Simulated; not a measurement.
# Pt2Sn2, a composed functional: a self-consistent calculation at fixed positions

Program: an electronic-structure code (development build), plane waves with its own PAW datasets. The cell is a known structure type with other elements put in, at an estimated volume, with no exact symmetry. It was generated, and needn't be a real material.

## Input

Lengths are in Å, energies in eV and positions fractional. Keys for the starting density, mixing and convergence are left out.

```yaml
crystal:
  lattice:
    - [4.23263472, -0.03108671, 0.10705899]
    - [-2.14323852, 3.59425511, 0.06110794]
    - [0.14201325, 0.17559069, 5.35169008]
  atoms:
    - { symbol: Pt, position: [0.135095, 0.08691, 0.014423] }
    - { symbol: Pt, position: [0.959428, 0.006524, 0.536965] }
    - { symbol: Sn, position: [0.469829, 0.684676, 0.270609] }
    - { symbol: Sn, position: [0.665062, 0.295562, 0.789915] }
kpoints:
  mp_grid: { grid: [5, 5, 4], shift: [0.5, 0.5, 0.0] }
magnetization:
  spin_polarized: false
scf:
  occupations: { method: fermi_dirac }
  lower_state_search: "off"
hamiltonian:
  pseudopotentials: { kind: paw }
  xc: { exchange: pbe, correlation: pbe }
basis:
  ecutwfc: 420
```

## Result

- Free energy: -37094.2093 eV per cell, -9273.5523 eV per atom (its zero depends on the PAW datasets)
- Energy extrapolated to zero smearing: -37094.1824 eV per cell
- Valence electrons: 64
- k-points at the start of the run: 51
- Spin: not polarised

Electrons near each atom are the smooth valence density's integral over a sphere (radii in Å: Pt 1.40, Sn 1.40). The spheres may overlap, only waves up to 11 Å⁻¹ are summed, and the values aren't ionic charges.

| Atom | Electrons |
|---|---|
| Pt 1 | 17.41 |
| Pt 2 | 17.25 |
| Sn 3 | 12.48 |
| Sn 4 | 12.71 |

Long-wave Fourier components of the smooth valence density, as its integral over the cell times exp(-iG·r), in electrons:

| h k l | d, Å | Re | Im |
|---|---|---|---|
| 0 0 1 | 5.338 | 1.70 | 1.88 |
| 1 -1 0 | 3.667 | 19.9 | 2.26 |
| 1 0 0 | 3.611 | 6.52 | 0.01 |
| 0 1 0 | 3.573 | 16.8 | -7.42 |
| 1 0 1 | 3.105 | -13.1 | -3.45 |
| 0 1 1 | 3.063 | 13.2 | -5.58 |
| 1 -1 1 | 3.039 | 11.3 | -14.7 |
| 1 -1 -1 | 3.006 | -13.9 | -3.24 |
| 1 0 -1 | 2.888 | 6.30 | -14.1 |
| 0 1 -1 | 2.883 | -15.4 | -10.4 |
| 0 0 2 | 2.669 | 4.66 | -0.65 |
| 1 0 2 | 2.231 | 17.5 | -14.6 |
| 0 1 2 | 2.208 | 17.3 | -10.2 |
| 1 -1 2 | 2.170 | 16.5 | -7.89 |

This state isn't known to be the ground state.
